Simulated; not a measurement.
# HfRh, PBEsol: a self-consistent calculation at fixed positions

Program: an electronic-structure code (development build), plane waves with its own PAW datasets. The cell is a known structure type with other elements put in, then strained and with its atoms displaced. It was generated, and needn't be a real material.

## Input

Lengths are in Å, energies in eV and positions fractional. Keys for the starting density, mixing and convergence are left out.

```yaml
crystal:
  lattice:
    - [3.348893, 0.019927, -0.001743]
    - [0.019927, 3.451979, 0.016898]
    - [-0.001743, 0.016898, 3.407217]
  atoms:
    - { symbol: Hf, position: [0.486728, 0.472962, 0.555037] }
    - { symbol: Rh, position: [0.976999, 0.060921, 0.856273] }
kpoints:
  mp_grid: { grid: [5, 5, 5], shift: [0.5, 0.5, 0.0] }
magnetization:
  spin_polarized: false
scf:
  occupations: { method: gaussian, width: 0.2723 }
  lower_state_search: "off"
hamiltonian:
  pseudopotentials: { kind: paw }
  xc: pbesol
basis:
  ecutwfc: 420
```

## Result

- Free energy: -21937.4138 eV per cell, -10968.7069 eV per atom (its zero depends on the PAW datasets)
- Energy extrapolated to zero smearing: -21937.3868 eV per cell
- Valence electrons: 43
- k-points at the start of the run: 63
- Spin: not polarised

Electrons near each atom are the smooth valence density's integral over a sphere (radii in Å: Hf 1.40, Rh 1.40). The spheres may overlap, only waves up to 11 Å⁻¹ are summed, and the values aren't ionic charges.

| Atom | Electrons |
|---|---|
| Hf 1 | 24.16 |
| Rh 2 | 16.46 |

Long-wave Fourier components of the smooth valence density, as its integral over the cell times exp(-iG·r), in electrons:

| h k l | d, Å | Re | Im |
|---|---|---|---|
| 0 1 0 | 3.452 | -7.54 | -7.72 |
| 0 0 1 | 3.407 | -10.4 | 15.7 |
| 1 0 0 | 3.349 | -6.91 | 0.15 |
| 0 1 1 | 2.437 | 22.2 | 1.71 |
| 1 1 0 | 2.418 | 22.5 | 1.65 |
| 0 1 -1 | 2.413 | 15.1 | -0.98 |
| 1 0 -1 | 2.390 | 19.4 | 0.23 |
| 1 -1 0 | 2.389 | 21.8 | 3.01 |
| 1 0 1 | 2.387 | 18.2 | 3.56 |
| 1 1 1 | 1.977 | -6.87 | 5.11 |
| 1 1 -1 | 1.966 | -7.22 | -12.5 |
| 1 -1 -1 | 1.963 | -5.56 | -5.41 |
| 1 -1 1 | 1.949 | -9.87 | 11.1 |
| 0 2 0 | 1.726 | 13.0 | -0.25 |

This state isn't known to be the ground state.
